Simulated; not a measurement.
# PtCu, a composed functional: a self-consistent calculation at fixed positions

Program: an electronic-structure code (development build), plane waves with its own PAW datasets. The cell is a known structure type with other elements put in, then strained and with its atoms displaced. It was generated, and needn't be a real material.

## Input

Lengths are in Å, energies in eV and positions fractional. Keys for the starting density, mixing and convergence are left out.

```yaml
crystal:
  lattice:
    - [3.046362, -0.097114, -0.002247]
    - [-0.097114, 3.06614, -0.095652]
    - [-0.002247, -0.095652, 3.131676]
  atoms:
    - { symbol: Pt, position: [0.487018, 0.498623, 0.510108] }
    - { symbol: Cu, position: [0.981774, 0.989951, 0.98778] }
kpoints:
  mp_grid: { grid: [6, 6, 6], shift: [0.0, 0.0, 0.0] }
magnetization:
  spin_polarized: false
scf:
  occupations: { method: tetrahedron }
  lower_state_search: "off"
hamiltonian:
  pseudopotentials: { kind: paw }
  xc: { exchange: b88, correlation: lyp }
basis:
  ecutwfc: 420
```

## Result

- Free energy: -19183.4019 eV per cell, -9591.7010 eV per atom (its zero depends on the PAW datasets)
- Valence electrons: 37
- k-points at the start of the run: 112
- Spin: not polarised

Electrons near each atom are the smooth valence density's integral over a sphere (radii in Å: Pt 1.40, Cu 1.40). The spheres may overlap, only waves up to 11 Å⁻¹ are summed, and the values aren't ionic charges.

| Atom | Electrons |
|---|---|
| Pt 1 | 16.96 |
| Cu 2 | 18.72 |

Long-wave Fourier components of the smooth valence density, as its integral over the cell times exp(-iG·r), in electrons:

| h k l | d, Å | Re | Im |
|---|---|---|---|
| 0 0 1 | 3.127 | 3.54 | 1.86 |
| 0 1 0 | 3.057 | 3.61 | 0.84 |
| 1 0 0 | 3.042 | 3.59 | 0.78 |
| 0 1 -1 | 2.257 | 20.2 | 0.39 |
| 1 -1 0 | 2.228 | 19.9 | 1.19 |
| 1 0 -1 | 2.185 | 19.5 | 1.53 |
| 1 0 1 | 2.176 | 19.2 | 2.44 |
| 0 1 1 | 2.122 | 18.8 | 1.27 |
| 1 1 0 | 2.091 | 18.4 | 2.70 |
| 1 -1 1 | 1.852 | 5.06 | 1.32 |
| 1 -1 -1 | 1.780 | 5.26 | -0.96 |
| 1 1 -1 | 1.776 | 5.23 | 0.26 |
| 1 1 1 | 1.703 | 4.95 | 2.36 |
| 0 0 2 | 1.564 | 12.6 | 0.91 |

This state isn't known to be the ground state.
